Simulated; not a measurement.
# Ba2Cu3Br2O4, PBE: a self-consistent calculation at fixed positions

Program: an electronic-structure code (development build), plane waves with its own PAW datasets. The cell is strained, with displaced atoms. It was generated, and needn't be a real material.

## Input

Lengths are in Å, energies in eV and positions fractional. Keys for the starting density, mixing and convergence are left out.

```yaml
crystal:
  lattice:
    - [-0.030433, 5.546249, 0.010273]
    - [5.51535, -0.030433, -0.007262]
    - [2.752001, 2.744409, -7.33626]
  atoms:
    - { symbol: Ba, position: [0.336972, 0.367949, 0.271779] }
    - { symbol: Ba, position: [0.62887, 0.643327, 0.711151] }
    - { symbol: Cu, position: [0.477839, 0.00423, 0.005668] }
    - { symbol: Cu, position: [0.022424, 0.504858, 0.992464] }
    - { symbol: Cu, position: [0.002801, 0.999742, 0.989713] }
    - { symbol: Br, position: [0.744226, 0.257445, 0.503676] }
    - { symbol: Br, position: [0.251499, 0.730502, 0.513913] }
    - { symbol: O, position: [0.271672, 0.257582, 0.978198] }
    - { symbol: O, position: [0.226713, 0.757761, 0.00425] }
    - { symbol: O, position: [0.759316, 0.763247, 0.004882] }
    - { symbol: O, position: [0.73813, 0.228555, 0.005126] }
kpoints:
  mp_grid: { grid: [4, 4, 3], shift: [0.5, 0.0, 0.0] }
magnetization:
  spin_polarized: false
scf:
  occupations: { method: fermi_dirac }
  lower_state_search: "off"
hamiltonian:
  pseudopotentials: { kind: paw }
  xc: pbe
basis:
  ecutwfc: 420
```

## Result

- Free energy: -39615.8578 eV per cell, -3601.4416 eV per atom (its zero depends on the PAW datasets)
- Energy extrapolated to zero smearing: -39615.8053 eV per cell
- Valence electrons: 115
- k-points at the start of the run: 24
- Spin: not polarised

Electrons near each atom are the smooth valence density's integral over a sphere (radii in Å: Ba 1.40, Cu 1.40, Br 1.40, O 0.95). The spheres may overlap, only waves up to 11 Å⁻¹ are summed, and the values aren't ionic charges.

| Atom | Electrons |
|---|---|
| Ba 1 | 7.37 |
| Ba 2 | 7.38 |
| Cu 3 | 19.34 |
| Cu 4 | 19.03 |
| Cu 5 | 19.48 |
| Br 6 | 6.18 |
| Br 7 | 6.17 |
| O 8 | 5.69 |
| O 9 | 5.72 |
| O 10 | 5.63 |
| O 11 | 5.61 |

Long-wave Fourier components of the smooth valence density, as its integral over the cell times exp(-iG·r), in electrons:

| h k l | d, Å | Re | Im |
|---|---|---|---|
| 0 0 1 | 7.338 | 61.8 | 2.17 |
| 1 0 0 | 5.194 | 8.76 | -5.78 |
| 1 0 1 | 5.182 | 9.92 | -3.94 |
| 0 1 1 | 5.167 | 11.4 | -0.39 |
| 0 1 0 | 5.158 | 8.77 | 0.39 |
| 1 -1 0 | 3.932 | -14.0 | -0.51 |
| 1 1 1 | 3.889 | -14.3 | 5.23 |
| 1 0 -1 | 3.675 | 22.9 | -6.25 |
| 0 0 2 | 3.669 | 65.4 | 1.00 |
| 0 1 2 | 3.664 | 26.2 | 0.15 |
| 1 0 2 | 3.662 | 24.4 | 1.74 |
| 0 1 -1 | 3.655 | 24.8 | -0.11 |
| 1 -1 -1 | 3.472 | -9.69 | -3.70 |
| 1 -1 1 | 3.460 | -9.07 | -1.27 |

This state isn't known to be the ground state.
